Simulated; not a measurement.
# Sr3Cd2Sb4, BLYP: a self-consistent calculation at fixed positions

Program: an electronic-structure code (development build), plane waves with its own PAW datasets. The cell is a known structure type with other elements put in, then strained and with its atoms displaced. It was generated, and needn't be a real material.

## Input

Lengths are in Å, energies in eV and positions fractional. Keys for the starting density, mixing and convergence are left out.

```yaml
crystal:
  lattice:
    - [0.002627, 4.713751, 0.019874]
    - [8.543045, -2.352063, -0.039917]
    - [2.807295, -0.027477, -6.805702]
  atoms:
    - { symbol: Sr, position: [0.041458, 0.298774, 0.415812] }
    - { symbol: Sr, position: [0.84466, 0.696856, 0.60128] }
    - { symbol: Sr, position: [0.928629, 0.970463, 0.011018] }
    - { symbol: Cd, position: [0.373759, 0.664484, 0.944107] }
    - { symbol: Cd, position: [0.7096, 0.368064, 0.999896] }
    - { symbol: Sb, position: [0.193791, 0.420341, 0.855487] }
    - { symbol: Sb, position: [0.858191, 0.630159, 0.160766] }
    - { symbol: Sb, position: [0.491765, 0.023954, 0.675309] }
    - { symbol: Sb, position: [0.459073, 0.96119, 0.373715] }
kpoints:
  mp_grid: { grid: [4, 3, 3], shift: [0.0, 0.0, 0.5] }
magnetization:
  spin_polarized: false
scf:
  occupations: { method: fermi_dirac, width: 0.0381 }
  lower_state_search: "off"
hamiltonian:
  pseudopotentials: { kind: paw }
  xc: blyp
basis:
  ecutwfc: 420
```

## Result

- Free energy: -53216.7186 eV per cell, -5912.9687 eV per atom (its zero depends on the PAW datasets)
- Energy extrapolated to zero smearing: -53216.7132 eV per cell
- Valence electrons: 130
- k-points at the start of the run: 19
- Spin: not polarised

Electrons near each atom are the smooth valence density's integral over a sphere (radii in Å: Sr 1.40, Cd 1.40, Sb 1.40). The spheres may overlap, only waves up to 11 Å⁻¹ are summed, and the values aren't ionic charges.

| Atom | Electrons |
|---|---|
| Sr 1 | 8.04 |
| Sr 2 | 8.08 |
| Sr 3 | 8.15 |
| Cd 4 | 19.06 |
| Cd 5 | 19.02 |
| Sb 6 | 13.58 |
| Sb 7 | 13.41 |
| Sb 8 | 13.41 |
| Sb 9 | 13.36 |

Long-wave Fourier components of the smooth valence density, as its integral over the cell times exp(-iG·r), in electrons:

| h k l | d, Å | Re | Im |
|---|---|---|---|
| 0 1 0 | 7.887 | -13.6 | 8.55 |
| 0 0 1 | 6.796 | 29.9 | 8.02 |
| 0 1 1 | 6.540 | -32.1 | 0.07 |
| 1 0 0 | 4.522 | -10.9 | 5.59 |
| 1 -1 0 | 4.511 | -22.7 | 2.65 |
| 0 1 -1 | 4.382 | -35.9 | 5.35 |
| 0 2 1 | 4.179 | -3.76 | 7.24 |
| 1 -1 -1 | 3.981 | 20.3 | 4.52 |
| 1 0 1 | 3.955 | 15.8 | -5.13 |
| 0 2 0 | 3.944 | 12.2 | 3.88 |
| 0 1 2 | 3.676 | -3.62 | -8.47 |
| 1 0 -1 | 3.599 | -12.0 | 14.4 |
| 1 -1 1 | 3.569 | -9.71 | 1.88 |
| 1 1 0 | 3.517 | -12.9 | -8.29 |

This state isn't known to be the ground state.
